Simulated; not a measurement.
# Pr2Co2SiC, r2SCAN: a self-consistent calculation at fixed positions

Program: an electronic-structure code (development build), plane waves with its own PAW datasets. The cell matches entry 4338730 of the Crystallography Open Database, at 0.978 times its volume per atom.

## Input

Lengths are in Å, energies in eV and positions fractional. Keys for the starting density, mixing and convergence are left out.

```yaml
crystal:
  lattice:
    - [-1.986388, 3.030325, 4.460899]
    - [3.972776, 0.0, 0.0]
    - [1.986388, 3.030325, -4.460899]
  atoms:
    - { symbol: Pr, position: [0.30991, 0.80991, 0.69009] }
    - { symbol: Pr, position: [0.69009, 0.19009, 0.30991] }
    - { symbol: Co, position: [0.7956, 0.5, 0.7956] }
    - { symbol: Co, position: [0.2044, 0.5, 0.2044] }
    - { symbol: Si, position: [0.0, 0.0, 0.0] }
    - { symbol: C, position: [0.5, 0.5, 0.5] }
kpoints:
  mp_grid: { grid: [4, 5, 4], shift: [0.5, 0.5, 0.5] }
magnetization:
  spin_polarized: false
scf:
  occupations: { method: fermi_dirac }
  lower_state_search: standard
hamiltonian:
  pseudopotentials: { kind: paw }
  xc: r2scan
basis:
  ecutwfc: 500
```

## Result

- Free energy: -25051.2142 eV per cell, -4175.2024 eV per atom (its zero depends on the PAW datasets)
- Energy extrapolated to zero smearing: -25050.8486 eV per cell
- Valence electrons: 68
- k-points at the start of the run: 26
- Spin: not polarised

Electrons near each atom are the smooth valence density's integral over a sphere (radii in Å: Pr 1.40, Co 1.39, Si 1.40, C 1.06). The spheres may overlap, only waves up to 11 Å⁻¹ are summed, and the values aren't ionic charges.

| Atom | Electrons |
|---|---|
| Pr 1 | 10.44 |
| Pr 2 | 10.44 |
| Co 3 | 17.30 |
| Co 4 | 17.30 |
| Si 5 | 3.53 |
| C 6 | 4.01 |

Long-wave Fourier components of the smooth valence density, as its integral over the cell times exp(-iG·r), in electrons:

| h k l | d, Å | Re | Im |
|---|---|---|---|
| 0 0 1 | 5.013 | 1.02 | 0.00 |
| 1 0 0 | 5.013 | 1.02 | 0.00 |
| 1 0 -1 | 4.461 | 22.7 | 0.00 |
| 0 1 0 | 3.629 | -23.5 | 0.00 |
| 1 -1 -1 | 3.629 | -23.5 | 0.00 |
| 0 1 1 | 3.323 | -16.2 | 0.00 |
| 1 -1 0 | 3.323 | -16.2 | 0.00 |
| 1 0 1 | 3.030 | -6.52 | 0.00 |
| 1 0 -2 | 2.670 | 13.7 | 0.00 |
| 2 0 -1 | 2.670 | 13.7 | 0.00 |
| 0 1 -1 | 2.665 | 2.89 | 0.00 |
| 1 1 0 | 2.665 | 2.89 | 0.00 |
| 1 -1 -2 | 2.665 | 2.89 | 0.00 |
| 2 -1 -1 | 2.665 | 2.89 | 0.00 |

This state isn't known to be the ground state.
